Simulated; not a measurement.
# S2O8Zn2, r2SCAN: a self-consistent calculation at fixed positions

Program: an electronic-structure code (development build), plane waves with its own PAW datasets. The cell is strained, with displaced atoms. It was generated, and needn't be a real material.

## Input

Lengths are in Å, energies in eV and positions fractional. Keys for the starting density, mixing and convergence are left out.

```yaml
crystal:
  lattice:
    - [-3.638114, 0.075728, 3.637549]
    - [3.656995, -0.0897, 3.656431]
    - [-0.165428, 6.987735, -0.013972]
  atoms:
    - { symbol: S, position: [0.00088, 0.002724, 5.5e-05] }
    - { symbol: S, position: [0.504382, 0.499926, 0.50366] }
    - { symbol: O, position: [0.99984, 0.756396, 0.882601] }
    - { symbol: O, position: [0.493261, 0.269469, 0.381847] }
    - { symbol: O, position: [0.264329, 0.498311, 0.613999] }
    - { symbol: O, position: [0.755664, 0.002509, 0.116348] }
    - { symbol: O, position: [0.236339, 0.005136, 0.120438] }
    - { symbol: O, position: [0.742636, 0.502261, 0.619997] }
    - { symbol: O, position: [0.991521, 0.239949, 0.875086] }
    - { symbol: O, position: [0.501747, 0.743803, 0.380424] }
    - { symbol: Zn, position: [0.005637, 0.500611, 0.75217] }
    - { symbol: Zn, position: [0.499636, 0.999257, 0.253847] }
kpoints:
  mp_grid: { grid: [4, 4, 3], shift: [0.0, 0.0, 0.5] }
magnetization:
  spin_polarized: false
scf:
  occupations: { method: fermi_dirac, width: 0.0412 }
  lower_state_search: "off"
hamiltonian:
  pseudopotentials: { kind: paw }
  xc: r2scan
basis:
  ecutwfc: 500
```

## Result

- Free energy: -13000.2770 eV per cell, -1083.3564 eV per atom (its zero depends on the PAW datasets)
- Energy extrapolated to zero smearing: -13000.2770 eV per cell
- Valence electrons: 84
- k-points at the start of the run: 26
- Spin: not polarised

Electrons near each atom are the smooth valence density's integral over a sphere (radii in Å: S 1.32, O 0.95, Zn 1.40). The spheres may overlap, only waves up to 11 Å⁻¹ are summed, and the values aren't ionic charges.

| Atom | Electrons |
|---|---|
| S 1 | 9.70 |
| S 2 | 10.13 |
| O 3 | 6.19 |
| O 4 | 6.22 |
| O 5 | 6.24 |
| O 6 | 6.18 |
| O 7 | 6.10 |
| O 8 | 6.11 |
| O 9 | 6.09 |
| O 10 | 6.08 |
| Zn 11 | 15.37 |
| Zn 12 | 15.19 |

Long-wave Fourier components of the smooth valence density, as the integral over the cell of the density times exp(-iG·r), in electrons:

| h k l | d, Å | Re | Im |
|---|---|---|---|
| 0 0 1 | 6.982 | -0.30 | 0.13 |
| 0 1 0 | 5.169 | -0.32 | -0.16 |
| 1 0 0 | 5.143 | -0.10 | -0.12 |
| 0 1 -1 | 4.227 | 23.0 | 32.5 |
| 1 0 1 | 4.202 | 23.3 | 33.1 |
| 0 1 1 | 4.086 | 22.7 | -32.3 |
| 1 0 -1 | 4.083 | 23.4 | -31.9 |
| 1 1 0 | 3.647 | -10.0 | 0.20 |
| 1 -1 0 | 3.644 | -9.60 | 0.38 |
| 0 0 2 | 3.491 | -9.38 | 0.63 |
| 1 -1 1 | 3.294 | -0.85 | -0.48 |
| 1 1 -1 | 3.237 | 0.47 | -0.09 |
| 1 1 1 | 3.228 | -0.04 | 0.39 |
| 1 -1 -1 | 3.171 | -0.31 | 0.32 |

This state isn't known to be the ground state.
